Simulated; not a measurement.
# ScAu, r2SCAN: a self-consistent calculation at fixed positions

Program: an electronic-structure code (development build), plane waves with its own PAW datasets. The cell matches entry 1510291 of the Crystallography Open Database, at 1.036 times its volume per atom.

## Input

Lengths are in Å, energies in eV and positions fractional. Keys for the starting density, mixing and convergence are left out.

```yaml
crystal:
  lattice:
    - [3.409839, 0.0, 0.0]
    - [0.0, 3.409839, 0.0]
    - [0.0, 0.0, 3.409839]
  atoms:
    - { symbol: Sc, position: [0.5, 0.5, 0.5] }
    - { symbol: Au, position: [0.0, 0.0, 0.0] }
kpoints:
  mp_grid: { grid: [5, 5, 5], shift: [0.5, 0.5, 0.5] }
magnetization:
  spin_polarized: false
scf:
  occupations: { method: fermi_dirac, width: 0.012 }
  lower_state_search: "off"
hamiltonian:
  pseudopotentials: { kind: paw }
  xc: r2scan
basis:
  ecutwfc: 500
```

## Result

- Free energy: -15305.7281 eV per cell, -7652.8641 eV per atom (its zero depends on the PAW datasets)
- Energy extrapolated to zero smearing: -15305.7263 eV per cell
- Valence electrons: 30
- k-points at the start of the run: 10
- Spin: not polarised

Electrons near each atom are the smooth valence density's integral over a sphere (radii in Å: Sc 1.40, Au 1.40). The spheres may overlap, only waves up to 11 Å⁻¹ are summed, and the values aren't ionic charges.

| Atom | Electrons |
|---|---|
| Sc 1 | 9.43 |
| Au 2 | 17.96 |

Long-wave Fourier components of the smooth valence density, as its integral over the cell times exp(-iG·r), in electrons:

| h k l | d, Å | Re | Im |
|---|---|---|---|
| 0 0 1 | 3.410 | 6.10 | 0.00 |
| 0 1 0 | 3.410 | 6.10 | 0.00 |
| 1 0 0 | 3.410 | 6.10 | 0.00 |
| 0 1 1 | 2.411 | 14.3 | 0.00 |
| 0 1 -1 | 2.411 | 14.3 | 0.00 |
| 1 0 1 | 2.411 | 14.3 | 0.00 |
| 1 0 -1 | 2.411 | 14.3 | 0.00 |
| 1 1 0 | 2.411 | 14.3 | 0.00 |
| 1 -1 0 | 2.411 | 14.3 | 0.00 |
| 1 1 1 | 1.969 | 2.75 | 0.00 |
| 1 1 -1 | 1.969 | 2.75 | 0.00 |
| 1 -1 1 | 1.969 | 2.75 | 0.00 |
| 1 -1 -1 | 1.969 | 2.75 | 0.00 |
| 0 0 2 | 1.705 | 8.27 | 0.00 |

This state isn't known to be the ground state.
